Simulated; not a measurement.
# Co3YbB2, r2SCAN +U: a self-consistent calculation at fixed positions

Program: an electronic-structure code (development build), plane waves with its own PAW datasets. The cell matches entry 1510630 of the Crystallography Open Database, at 1.003 times its volume per atom.

## Input

Lengths are in Å, energies in eV and positions fractional. Keys for the starting density, mixing and convergence are left out.

```yaml
crystal:
  lattice:
    - [4.99036, 0.0, 0.0]
    - [-2.49518, 4.321782, 0.0]
    - [0.0, 0.0, 3.023247]
  atoms:
    - { symbol: Co, position: [0.5, 0.0, 0.5] }
    - { symbol: Co, position: [0.5, 0.5, 0.5] }
    - { symbol: Co, position: [0.0, 0.5, 0.5] }
    - { symbol: Yb, position: [0.0, 0.0, 0.0] }
    - { symbol: B, position: [0.3333, 0.6667, 0.0] }
    - { symbol: B, position: [0.6666, 0.3333, 0.0] }
kpoints:
  mp_grid: { grid: [4, 4, 6], shift: [0.0, 0.0, 0.0] }
magnetization:
  spin_polarized: false
scf:
  occupations: { method: fermi_dirac, width: 0.0154 }
hamiltonian:
  pseudopotentials: { kind: paw }
  xc: r2scan
  hubbard:
    projectors: all-electron-ortho-atomic
    sites:
      - { species: Co, l: d, u: 3.41, j: 0.77 }
      - { species: Yb, l: f, u: 5.92, j: 0.62 }
basis:
  ecutwfc: 500
```

## Result

- Free energy: -29508.0526 eV per cell, -4918.0088 eV per atom (its zero depends on the PAW datasets)
- Energy extrapolated to zero smearing: -29508.0490 eV per cell
- Valence electrons: 81
- k-points at the start of the run: 28
- Spin: not polarised

Electrons near each atom are the smooth valence density's integral over a sphere (radii in Å: Co 1.39, Yb 1.40, B 1.15). The spheres may overlap, only waves up to 11 Å⁻¹ are summed, and the values aren't ionic charges.

| Atom | Electrons |
|---|---|
| Co 1 | 17.41 |
| Co 2 | 17.41 |
| Co 3 | 17.41 |
| Yb 4 | 22.19 |
| B 5 | 2.98 |
| B 6 | 2.98 |

Eigenvalues of the Hubbard occupation matrices (for one spin):

- Co 1 3d: 0.68 0.69 0.78 0.90 0.91
- Co 2 3d: 0.68 0.69 0.78 0.90 0.91
- Co 3 3d: 0.68 0.69 0.78 0.90 0.91
- Yb 4 4f: 0.97 0.98 0.98 0.99 0.99 0.99 0.99

Long-wave Fourier components of the smooth valence density, as its integral over the cell times exp(-iG·r), in electrons:

| h k l | d, Å | Re | Im |
|---|---|---|---|
| 0 1 0 | 4.322 | 2.95 | 0.00 |
| 1 0 0 | 4.322 | 2.95 | 0.00 |
| 1 -1 0 | 4.322 | 2.95 | 0.00 |
| 0 0 1 | 3.023 | -18.8 | 0.00 |
| 1 1 0 | 2.495 | 5.02 | 0.00 |
| 1 -2 0 | 2.495 | 5.02 | 0.00 |
| 2 -1 0 | 2.495 | 5.02 | 0.00 |
| 0 1 1 | 2.477 | 24.9 | 0.00 |
| 0 1 -1 | 2.477 | 24.9 | 0.00 |
| 1 0 1 | 2.477 | 24.9 | 0.00 |
| 1 0 -1 | 2.477 | 24.9 | 0.00 |
| 1 -1 1 | 2.477 | 24.9 | 0.00 |
| 1 -1 -1 | 2.477 | 24.9 | 0.00 |
| 0 2 0 | 2.161 | 42.8 | 0.00 |

This state isn't known to be the ground state.
